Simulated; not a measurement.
# NOH2, a composed functional: a self-consistent calculation at fixed positions

Program: an electronic-structure code (development build), plane waves with its own PAW datasets. The system is an isolated atom, molecule or cluster in a periodic box.

## Input

Lengths are in Å, energies in eV and positions fractional. Keys for the starting density, mixing and convergence are left out.

```yaml
crystal:
  lattice:
    - [9.934812, 0.0, 0.0]
    - [0.0, 9.915655, 0.0]
    - [0.0, 0.0, 9.082815]
  atoms:
    - { symbol: "N", position: [0.503134029, 0.5105047, 0.535154272] }
    - { symbol: O, position: [0.408235315, 0.411337518, 0.512019518], spin: 1.0 }
    - { symbol: H, position: [0.485351094, 0.588662482, 0.464845728] }
    - { symbol: H, position: [0.591764685, 0.464926268, 0.509668509] }
kpoints:
  mp_grid: { grid: [1, 1, 1], shift: [0, 0, 0] }
magnetization:
  spin_polarized: true
scf:
  occupations: { method: fermi_dirac }
hamiltonian:
  pseudopotentials: { kind: paw }
  xc:
    exchange: pbe
    correlation: pbe
    exx: { coeff: 0.315, omega: 0.123 }
basis:
  ecutwfc: 420
```

## Result

- Free energy: -979.8501 eV per cell, -244.9625 eV per atom (its zero depends on the PAW datasets)
- Valence electrons: 13
- k-points at the start of the run: 1
- Spin: collinear
- Total spin moment of the cell: about 1.0 μB

Electrons near each atom are the smooth valence density's integral over a sphere (radii in Å: N 1.02, O 0.95, H 0.66). The spheres may overlap, only waves up to 11 Å⁻¹ are summed, and the values aren't ionic charges. The spin moments are the program's own, from other spheres that don't overlap.

| Atom | Electrons | Spin moment, μB |
|---|---|---|
| N 1 | 5.51 | 0.08 |
| O 2 | 5.62 | 0.47 |
| H 3 | 0.96 | 0.01 |
| H 4 | 0.97 | 0.01 |

Long-wave Fourier components of the smooth valence density, as its integral over the cell times exp(-iG·r), in electrons:

| h k l | d, Å | Re | Im |
|---|---|---|---|
| 1 0 0 | 9.935 | -11.4 | -2.85 |
| 0 1 0 | 9.916 | -11.4 | -2.61 |
| 0 0 1 | 9.083 | -12.2 | 1.46 |
| 1 1 0 | 7.018 | 8.51 | 4.27 |
| 1 -1 0 | 7.018 | 11.7 | 0.26 |
| 1 0 1 | 6.704 | 10.9 | 1.40 |
| 1 0 -1 | 6.704 | 10.6 | 4.06 |
| 0 1 1 | 6.698 | 11.0 | 1.18 |
| 0 1 -1 | 6.698 | 10.5 | 3.87 |
| 1 1 1 | 5.553 | -8.29 | -3.01 |
| 1 1 -1 | 5.553 | -7.67 | -5.22 |
| 1 -1 1 | 5.553 | -11.0 | 1.12 |
| 1 -1 -1 | 5.553 | -11.1 | -1.58 |
| 2 0 0 | 4.967 | 7.54 | 4.24 |

This state isn't known to be the ground state.
